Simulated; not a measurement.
# Ni2La3Os3B2, PBE: a self-consistent calculation at fixed positions

Program: an electronic-structure code (development build), plane waves with its own PAW datasets. The cell is a known structure type with other elements put in, at an estimated volume. It was generated, and needn't be a real material.

## Input

Lengths are in Å, energies in eV and positions fractional. Keys for the starting density, mixing and convergence are left out.

```yaml
crystal:
  lattice:
    - [0.0, 3.925464, 0.0]
    - [3.925464, 0.0, 0.0]
    - [1.962732, 1.962732, -10.876587]
  atoms:
    - { symbol: Ni, position: [0.25, 0.75, 0.5] }
    - { symbol: Ni, position: [0.75, 0.25, 0.5] }
    - { symbol: La, position: [0.628, 0.628, 0.744] }
    - { symbol: La, position: [0.372, 0.372, 0.256] }
    - { symbol: Os, position: [0.133, 0.133, 0.734] }
    - { symbol: Os, position: [0.867, 0.867, 0.266] }
    - { symbol: Os, position: [0.5, 0.5, 0.0] }
    - { symbol: La, position: [0.0, 0.0, 0.0] }
    - { symbol: B, position: [0.221, 0.221, 0.558] }
    - { symbol: B, position: [0.779, 0.779, 0.442] }
kpoints:
  mp_grid: { grid: [5, 5, 2], shift: [0.5, 0.5, 0.5] }
magnetization:
  spin_polarized: false
scf:
  occupations: { method: fermi_dirac, width: 0.0129 }
  lower_state_search: "off"
hamiltonian:
  pseudopotentials: { kind: paw }
  xc: pbe
basis:
  ecutwfc: 420
```

## Result

- Free energy: -64891.7178 eV per cell, -6489.1718 eV per atom (its zero depends on the PAW datasets)
- Energy extrapolated to zero smearing: -64891.7133 eV per cell
- Valence electrons: 123
- k-points at the start of the run: 15
- Spin: not polarised

Electrons near each atom are the smooth valence density's integral over a sphere (radii in Å: Ni 1.38, La 1.40, Os 1.40, B 1.15). The spheres may overlap, only waves up to 11 Å⁻¹ are summed, and the values aren't ionic charges.

| Atom | Electrons |
|---|---|
| Ni 1 | 17.97 |
| Ni 2 | 17.97 |
| La 3 | 8.60 |
| La 4 | 8.60 |
| Os 5 | 15.28 |
| Os 6 | 15.28 |
| Os 7 | 15.08 |
| La 8 | 8.60 |
| B 9 | 3.23 |
| B 10 | 3.23 |

Long-wave Fourier components of the smooth valence density, as its integral over the cell times exp(-iG·r), in electrons:

| h k l | d, Å | Re | Im |
|---|---|---|---|
| 0 0 1 | 10.877 | -18.8 | 0.00 |
| 0 0 2 | 5.438 | 15.6 | 0.00 |
| 0 1 0 | 3.863 | 2.19 | 0.00 |
| 0 1 1 | 3.863 | 2.19 | 0.00 |
| 1 0 0 | 3.863 | 2.19 | 0.00 |
| 1 0 1 | 3.863 | 2.19 | 0.00 |
| 0 0 3 | 3.626 | -7.04 | 0.00 |
| 0 1 2 | 3.452 | -16.4 | 0.00 |
| 0 1 -1 | 3.452 | -16.4 | 0.00 |
| 1 0 2 | 3.452 | -16.4 | 0.00 |
| 1 0 -1 | 3.452 | -16.4 | 0.00 |
| 0 1 3 | 2.914 | -6.99 | 0.00 |
| 0 1 -2 | 2.914 | -6.99 | 0.00 |
| 1 0 3 | 2.914 | -6.99 | 0.00 |

This state isn't known to be the ground state.
